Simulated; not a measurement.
# MnSbBa2O6, PBE +U: a self-consistent calculation at fixed positions

Program: an electronic-structure code (development build), plane waves with its own PAW datasets. The cell is a known structure type with other elements put in, at an estimated volume. It was generated, and needn't be a real material.

## Input

Lengths are in Å, energies in eV and positions fractional. Keys for the starting density, mixing and convergence are left out.

```yaml
crystal:
  lattice:
    - [0.0, 3.96567672, 3.96567672]
    - [3.96567672, 0.0, 3.96567672]
    - [3.96567672, 3.96567672, 0.0]
  atoms:
    - { symbol: Mn, position: [0.0, 0.0, 0.0], spin: 4.0 }
    - { symbol: Sb, position: [0.5, 0.5, 0.5] }
    - { symbol: Ba, position: [0.25, 0.25, 0.25] }
    - { symbol: Ba, position: [0.75, 0.75, 0.75] }
    - { symbol: O, position: [0.749642134, 0.250357866, 0.250357866] }
    - { symbol: O, position: [0.250357866, 0.749642134, 0.749642134] }
    - { symbol: O, position: [0.250357866, 0.749642134, 0.250357866] }
    - { symbol: O, position: [0.749642134, 0.250357866, 0.749642134] }
    - { symbol: O, position: [0.250357866, 0.250357866, 0.749642134] }
    - { symbol: O, position: [0.749642134, 0.749642134, 0.250357866] }
kpoints:
  mp_grid: { grid: [4, 4, 4], shift: [0.0, 0.0, 0.0] }
magnetization:
  spin_polarized: true
scf:
  occupations: { method: fermi_dirac, width: 0.0665 }
hamiltonian:
  pseudopotentials: { kind: paw }
  xc: pbe
  hubbard:
    projectors: all-electron-ortho-atomic
    sites: [{ species: Mn, l: d, u_eff: 5.68 }]
basis:
  ecutwfc: 420
```

## Result

- Free energy: -25690.2007 eV per cell, -2569.0201 eV per atom (its zero depends on the PAW datasets)
- Energy extrapolated to zero smearing: -25690.1905 eV per cell
- Valence electrons: 86
- k-points at the start of the run: 8
- Spin: collinear
- Total spin moment of the cell: about 4.0 μB

Electrons near each atom are the smooth valence density's integral over a sphere (radii in Å: Mn 1.40, Sb 1.40, Ba 1.40, O 0.95). The spheres may overlap, only waves up to 11 Å⁻¹ are summed, and the values aren't ionic charges. The spin moments are the program's own, from other spheres that don't overlap.

| Atom | Electrons | Spin moment, μB |
|---|---|---|
| Mn 1 | 14.99 | 3.60 |
| Sb 2 | 14.07 | 0.02 |
| Ba 3 | 7.48 | 0.00 |
| Ba 4 | 7.48 | 0.00 |
| O 5 | 5.77 | -0.04 |
| O 6 | 5.77 | -0.04 |
| O 7 | 5.77 | -0.04 |
| O 8 | 5.77 | -0.04 |
| O 9 | 5.77 | -0.04 |
| O 10 | 5.77 | -0.04 |

Eigenvalues of the Hubbard occupation matrices (spin up; spin down):

- Mn 1 3d: 0.79 0.79 1.00 1.00 1.00; 0.06 0.06 0.06 0.15 0.15

Long-wave Fourier components of the smooth valence density, as the integral over the cell of the density times exp(-iG·r), in electrons:

| h k l | d, Å | Re | Im |
|---|---|---|---|
| 0 1 0 | 4.579 | 0.94 | 0.00 |
| 1 0 0 | 4.579 | 0.94 | 0.00 |
| 0 0 1 | 4.579 | 0.94 | 0.00 |
| 1 1 1 | 4.579 | 0.94 | 0.00 |
| 1 1 0 | 3.966 | 22.0 | 0.00 |
| 0 1 1 | 3.966 | 22.0 | 0.00 |
| 1 0 1 | 3.966 | 22.0 | 0.00 |
| 1 2 1 | 2.804 | 15.4 | 0.00 |
| 1 -1 0 | 2.804 | 15.4 | 0.00 |
| 2 1 1 | 2.804 | 15.4 | 0.00 |
| 0 1 -1 | 2.804 | 15.4 | 0.00 |
| 1 0 -1 | 2.804 | 15.4 | 0.00 |
| 1 1 2 | 2.804 | 15.4 | 0.00 |
| 0 2 1 | 2.391 | 1.62 | 0.00 |

This state isn't known to be the ground state.
